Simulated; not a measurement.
# Ca2ITe, r2SCAN: a self-consistent calculation at fixed positions

Program: an electronic-structure code (development build), plane waves with its own PAW datasets. The cell is a known structure type with other elements put in, at an estimated volume. It was generated, and needn't be a real material.

## Input

Lengths are in Å, energies in eV and positions fractional. Keys for the starting density, mixing and convergence are left out.

```yaml
crystal:
  lattice:
    - [4.476508, 0.0, 0.0]
    - [-2.238254, 3.87677, 0.0]
    - [-2.238254, 1.292257, 7.682425]
  atoms:
    - { symbol: Ca, position: [0.2297, 0.7703, 0.6891] }
    - { symbol: Ca, position: [0.7703, 0.2297, 0.3109] }
    - { symbol: I, position: [0.0, 0.0, 0.0] }
    - { symbol: Te, position: [0.5, 0.5, 0.5] }
kpoints:
  mp_grid: { grid: [5, 5, 3], shift: [0.0, 0.0, 0.5] }
magnetization:
  spin_polarized: false
scf:
  occupations: { method: fermi_dirac, width: 0.0444 }
  lower_state_search: "off"
hamiltonian:
  pseudopotentials: { kind: paw }
  xc: r2scan
basis:
  ecutwfc: 500
```

## Result

- Free energy: -18172.0515 eV per cell, -4543.0129 eV per atom (its zero depends on the PAW datasets)
- Energy extrapolated to zero smearing: -18172.0422 eV per cell
- Valence electrons: 53
- k-points at the start of the run: 24
- Spin: not polarised

Electrons near each atom are the smooth valence density's integral over a sphere (radii in Å: Ca 1.40, I 1.40, Te 1.40). The spheres may overlap, only waves up to 11 Å⁻¹ are summed, and the values aren't ionic charges.

| Atom | Electrons |
|---|---|
| Ca 1 | 8.47 |
| Ca 2 | 8.47 |
| I 3 | 15.12 |
| Te 4 | 14.37 |

Long-wave Fourier components of the smooth valence density, as its integral over the cell times exp(-iG·r), in electrons:

| h k l | d, Å | Re | Im |
|---|---|---|---|
| 0 0 1 | 7.682 | -5.80 | 0.00 |
| 0 0 2 | 3.841 | 14.0 | 0.00 |
| 1 0 0 | 3.823 | 2.51 | 0.00 |
| 1 -1 -1 | 3.823 | 2.51 | 0.00 |
| 0 1 0 | 3.823 | 2.51 | 0.00 |
| 1 0 -1 | 3.674 | 10.4 | 0.00 |
| 1 -1 0 | 3.674 | 10.4 | 0.00 |
| 0 1 1 | 3.674 | 10.4 | 0.00 |
| 0 1 -1 | 3.216 | 30.9 | 0.00 |
| 1 0 1 | 3.216 | 30.9 | 0.00 |
| 1 -1 -2 | 3.216 | 31.0 | 0.00 |
| 0 1 2 | 2.967 | 7.33 | 0.00 |
| 1 0 -2 | 2.967 | 7.33 | 0.00 |
| 1 -1 1 | 2.967 | 7.33 | 0.00 |

This state isn't known to be the ground state.
